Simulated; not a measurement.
# P4Sc4, a composed functional: a self-consistent calculation at fixed positions

Program: an electronic-structure code (development build), plane waves with its own PAW datasets. The cell is strained, with displaced atoms. It was generated, and needn't be a real material.

## Input

Lengths are in Å, energies in eV and positions fractional. Keys for the starting density, mixing and convergence are left out.

```yaml
crystal:
  lattice:
    - [-2.655611, -0.01501, 2.649682]
    - [2.646794, -5.304315, 2.670884]
    - [2.671912, 5.299413, 2.635964]
  atoms:
    - { symbol: P, position: [0.0052, 0.259284, 0.709597] }
    - { symbol: P, position: [0.980548, 0.74383, 0.261997] }
    - { symbol: P, position: [0.491991, 0.252354, 0.279293] }
    - { symbol: P, position: [0.555162, 0.792152, 0.765472] }
    - { symbol: Sc, position: [0.031442, 0.998453, 0.018468] }
    - { symbol: Sc, position: [0.084053, 0.557218, 0.527068] }
    - { symbol: Sc, position: [0.465359, 0.026062, 0.515364] }
    - { symbol: Sc, position: [0.561519, 0.473267, 0.019357] }
kpoints:
  mp_grid: { grid: [5, 3, 3], shift: [0.5, 0.0, 0.5] }
magnetization:
  spin_polarized: false
scf:
  occupations: { method: fermi_dirac, width: 0.0172 }
  lower_state_search: "off"
hamiltonian:
  pseudopotentials: { kind: paw }
  xc: { exchange: r2scan, correlation: pbesol }
basis:
  ecutwfc: 500
```

## Result

- Free energy: -11635.6672 eV per cell, -1454.4584 eV per atom (its zero depends on the PAW datasets)
- Energy extrapolated to zero smearing: -11635.6672 eV per cell
- Valence electrons: 64
- k-points at the start of the run: 23
- Spin: not polarised

Electrons near each atom are the smooth valence density's integral over a sphere (radii in Å: P 1.39, Sc 1.40). The spheres may overlap, only waves up to 11 Å⁻¹ are summed, and the values aren't ionic charges.

| Atom | Electrons |
|---|---|
| P 1 | 4.81 |
| P 2 | 4.81 |
| P 3 | 4.80 |
| P 4 | 4.84 |
| Sc 5 | 9.54 |
| Sc 6 | 9.67 |
| Sc 7 | 9.77 |
| Sc 8 | 9.48 |

Long-wave Fourier components of the smooth valence density, as the integral over the cell of the density times exp(-iG·r), in electrons:

| h k l | d, Å | Re | Im |
|---|---|---|---|
| 0 1 0 | 6.134 | 1.23 | 0.15 |
| 0 0 1 | 6.127 | -1.67 | 0.20 |
| 0 1 -1 | 5.302 | 0.25 | -1.77 |
| 0 1 1 | 3.757 | -0.63 | -0.99 |
| 1 0 0 | 3.751 | -0.30 | -3.01 |
| 1 0 -1 | 3.208 | 0.33 | 5.68 |
| 1 1 0 | 3.204 | 0.20 | 2.52 |
| 0 2 -1 | 3.200 | 2.74 | 8.59 |
| 0 1 -2 | 3.197 | 1.10 | -1.14 |
| 1 -1 0 | 3.196 | -0.17 | -6.25 |
| 1 0 1 | 3.190 | 1.03 | 6.43 |
| 1 1 -1 | 3.074 | 16.4 | -3.61 |
| 0 2 0 | 3.067 | 15.7 | -2.96 |
| 0 0 2 | 3.063 | 17.2 | -6.01 |

This state isn't known to be the ground state.
